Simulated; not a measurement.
# Cl4Bi2Ag2S2, PBE: a self-consistent calculation at fixed positions

Program: an electronic-structure code (development build), plane waves with its own PAW datasets. The cell is a slab in vacuum. It was generated, and needn't be a real material.

## Input

Lengths are in Å, energies in eV and positions fractional. Keys for the starting density, mixing and convergence are left out.

```yaml
crystal:
  lattice:
    - [8.906766, 0.0, 0.0]
    - [-0.030189, -7.197312, 0.0]
    - [0.0, 0.0, 20.03474788]
  atoms:
    - { symbol: Cl, position: [0.44687, 0.421111, 0.57320803] }
    - { symbol: Cl, position: [0.927904, 0.694972, 0.42426289] }
    - { symbol: Cl, position: [0.584056, 0.681863, 0.42647899] }
    - { symbol: Cl, position: [0.054435, 0.452668, 0.57573711] }
    - { symbol: Bi, position: [0.76172, 0.560158, 0.56547542] }
    - { symbol: Bi, position: [0.22285, 0.618927, 0.4329745] }
    - { symbol: Ag, position: [0.492362, 0.061853, 0.49015994] }
    - { symbol: Ag, position: [0.953344, 0.026143, 0.49849479] }
    - { symbol: S, position: [0.771883, 0.226339, 0.4805613] }
    - { symbol: S, position: [0.262247, 0.936815, 0.51983772] }
kpoints:
  mp_grid: { grid: [2, 3, 1], shift: [0.0, 0.5, 0.0] }
magnetization:
  spin_polarized: false
scf:
  occupations: { method: cold, width: 0.0206 }
  lower_state_search: "off"
hamiltonian:
  pseudopotentials: { kind: paw }
  xc: pbe
efield:
  axis: 3
  dipole_correction: true
basis:
  ecutwfc: 420
```

## Result

- Free energy: -46097.0945 eV per cell, -4609.7094 eV per atom (its zero depends on the PAW datasets)
- Energy extrapolated to zero smearing: -46097.0945 eV per cell
- Valence electrons: 108
- k-points at the start of the run: 4
- Spin: not polarised

Electrons near each atom are the smooth valence density's integral over a sphere (radii in Å: Cl 1.28, Bi 1.40, Ag 1.40, S 1.32). The spheres may overlap, only waves up to 11 Å⁻¹ are summed, and the values aren't ionic charges.

| Atom | Electrons |
|---|---|
| Cl 1 | 6.07 |
| Cl 2 | 6.12 |
| Cl 3 | 6.08 |
| Cl 4 | 6.10 |
| Bi 5 | 12.43 |
| Bi 6 | 12.46 |
| Ag 7 | 17.91 |
| Ag 8 | 18.03 |
| S 9 | 5.23 |
| S 10 | 5.12 |

Long-wave Fourier components of the smooth valence density, as its integral over the cell times exp(-iG·r), in electrons:

| h k l | d, Å | Re | Im |
|---|---|---|---|
| 0 0 1 | 20.035 | -101 | -1.44 |
| 0 0 2 | 10.017 | 81.5 | 2.73 |
| 1 0 0 | 8.907 | 2.94 | 6.27 |
| 1 0 1 | 8.139 | -6.89 | -5.86 |
| 1 0 -1 | 8.139 | 1.76 | -6.24 |
| 0 1 0 | 7.197 | 1.35 | 7.55 |
| 0 1 1 | 6.774 | 2.78 | -10.2 |
| 0 1 -1 | 6.774 | -12.7 | -0.96 |
| 0 0 3 | 6.678 | -55.9 | -3.74 |
| 1 0 2 | 6.656 | 9.27 | 4.94 |
| 1 0 -2 | 6.656 | -6.13 | 5.94 |
| 0 1 2 | 5.845 | 1.51 | 8.43 |
| 0 1 -2 | 5.845 | 27.3 | -7.79 |
| 1 -1 0 | 5.609 | -6.43 | -6.52 |

This state isn't known to be the ground state.
